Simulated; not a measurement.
# Rh3La, a composed functional: a self-consistent calculation at fixed positions

Program: an electronic-structure code (development build), plane waves with its own PAW datasets. The cell is a known structure type with other elements put in, at an estimated volume. It was generated, and needn't be a real material.

## Input

Lengths are in Å, energies in eV and positions fractional. Keys for the starting density, mixing and convergence are left out.

```yaml
crystal:
  lattice:
    - [4.13550339, 0.0, 0.0]
    - [0.0, 4.13550339, 0.0]
    - [0.0, 0.0, 4.13550339]
  atoms:
    - { symbol: Rh, position: [0.0, 0.5, 0.5] }
    - { symbol: Rh, position: [0.5, 0.0, 0.5] }
    - { symbol: Rh, position: [0.5, 0.5, 0.0] }
    - { symbol: La, position: [0.0, 0.0, 0.0] }
kpoints:
  mp_grid: { grid: [4, 4, 4], shift: [0.5, 0.5, 0.5] }
magnetization:
  spin_polarized: false
scf:
  occupations: { method: methfessel_paxton, width: 0.0523 }
  lower_state_search: "off"
hamiltonian:
  pseudopotentials: { kind: paw }
  xc: { exchange: pbe, correlation: pbe }
basis:
  ecutwfc: 420
```

## Result

- Free energy: -25459.8720 eV per cell, -6364.9680 eV per atom (its zero depends on the PAW datasets)
- Energy extrapolated to zero smearing: -25459.8724 eV per cell
- Valence electrons: 62
- k-points at the start of the run: 4
- Spin: not polarised

Electrons near each atom are the smooth valence density's integral over a sphere (radii in Å: Rh 1.40, La 1.40). The spheres may overlap, only waves up to 11 Å⁻¹ are summed, and the values aren't ionic charges.

| Atom | Electrons |
|---|---|
| Rh 1 | 16.22 |
| Rh 2 | 16.22 |
| Rh 3 | 16.22 |
| La 4 | 8.55 |

Long-wave Fourier components of the smooth valence density, as the integral over the cell of the density times exp(-iG·r), in electrons:

| h k l | d, Å | Re | Im |
|---|---|---|---|
| 0 0 1 | 4.136 | -6.91 | 0.00 |
| 0 1 0 | 4.136 | -6.91 | 0.00 |
| 1 0 0 | 4.136 | -6.91 | 0.00 |
| 0 1 1 | 2.924 | -6.62 | 0.00 |
| 0 1 -1 | 2.924 | -6.62 | 0.00 |
| 1 0 1 | 2.924 | -6.62 | 0.00 |
| 1 0 -1 | 2.924 | -6.62 | 0.00 |
| 1 1 0 | 2.924 | -6.62 | 0.00 |
| 1 -1 0 | 2.924 | -6.62 | 0.00 |
| 1 1 1 | 2.388 | 28.0 | 0.00 |
| 1 1 -1 | 2.388 | 28.0 | 0.00 |
| 1 -1 1 | 2.388 | 28.0 | 0.00 |
| 1 -1 -1 | 2.388 | 28.0 | 0.00 |
| 0 0 2 | 2.068 | 22.6 | 0.00 |

This state isn't known to be the ground state.
